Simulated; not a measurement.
# S4Tl2In2, PBE with spin-orbit coupling: a self-consistent calculation at fixed positions

Program: an electronic-structure code (development build), plane waves with its own PAW datasets. The cell matches entry 7222901 of the Crystallography Open Database, at 0.985 times its volume per atom.

## Input

Lengths are in Å, energies in eV and positions fractional. Keys for the starting density, mixing and convergence are left out.

```yaml
crystal:
  lattice:
    - [3.810717, 0.0, 0.0]
    - [-1.905359, 3.300181, 0.0]
    - [0.0, 0.0, 14.805085]
  atoms:
    - { symbol: S, position: [0.3333, 0.6667, 0.595] }
    - { symbol: S, position: [0.6666, 0.3333, 0.095] }
    - { symbol: S, position: [0.3333, 0.6667, 0.905] }
    - { symbol: S, position: [0.6667, 0.3334, 0.405] }
    - { symbol: Tl, position: [0.3333, 0.6667, 0.25] }
    - { symbol: Tl, position: [0.6666, 0.3333, 0.75] }
    - { symbol: In, position: [0.0, 0.0, 0.0] }
    - { symbol: In, position: [0.0, 0.0, 0.5] }
kpoints:
  mp_grid: { grid: [5, 5, 2], shift: [0.0, 0.0, 0.0] }
magnetization:
  noncollinear: true
  spin_orbit: true
scf:
  occupations: { method: fermi_dirac }
hamiltonian:
  pseudopotentials: { kind: paw_fr }
  xc: pbe
basis:
  ecutwfc: 420
```

## Result

- Free energy: -37771.5041 eV per cell, -4721.4380 eV per atom (its zero depends on the PAW datasets)
- Energy extrapolated to zero smearing: -37771.5023 eV per cell
- Valence electrons: 76
- k-points at the start of the run: 26
- Spin: spinor wavefunctions, with every site's spin moment under 0.01 μB

Electrons near each atom are the smooth valence density's integral over a sphere (radii in Å: S 1.32, Tl 1.40, In 1.40). The spheres may overlap, only waves up to 11 Å⁻¹ are summed, and the values aren't ionic charges.

| Atom | Electrons |
|---|---|
| S 1 | 5.34 |
| S 2 | 5.34 |
| S 3 | 5.34 |
| S 4 | 5.34 |
| Tl 5 | 11.17 |
| Tl 6 | 11.17 |
| In 7 | 11.45 |
| In 8 | 11.45 |

Long-wave Fourier components of the smooth valence density, as the integral over the cell of the density times exp(-iG·r), in electrons:

| h k l | d, Å | Re | Im |
|---|---|---|---|
| 0 0 2 | 7.402 | 8.09 | 0.00 |
| 0 0 4 | 3.701 | 23.8 | 0.00 |
| 0 1 0 | 3.300 | 2.41 | 0.00 |
| 1 -1 0 | 3.300 | 2.40 | 0.00 |
| 1 0 0 | 3.300 | 2.40 | 0.00 |
| 0 1 1 | 3.221 | 7.05 | 0.00 |
| 0 1 -1 | 3.221 | -7.05 | 0.00 |
| 1 -1 1 | 3.221 | 7.04 | 0.00 |
| 1 -1 -1 | 3.221 | -7.04 | 0.00 |
| 1 0 1 | 3.221 | -7.05 | 0.00 |
| 1 0 -1 | 3.221 | 7.04 | 0.00 |
| 0 1 2 | 3.014 | 20.1 | 0.00 |
| 0 1 -2 | 3.014 | 20.1 | 0.00 |
| 1 -1 2 | 3.014 | 20.1 | 0.00 |

This state isn't known to be the ground state.
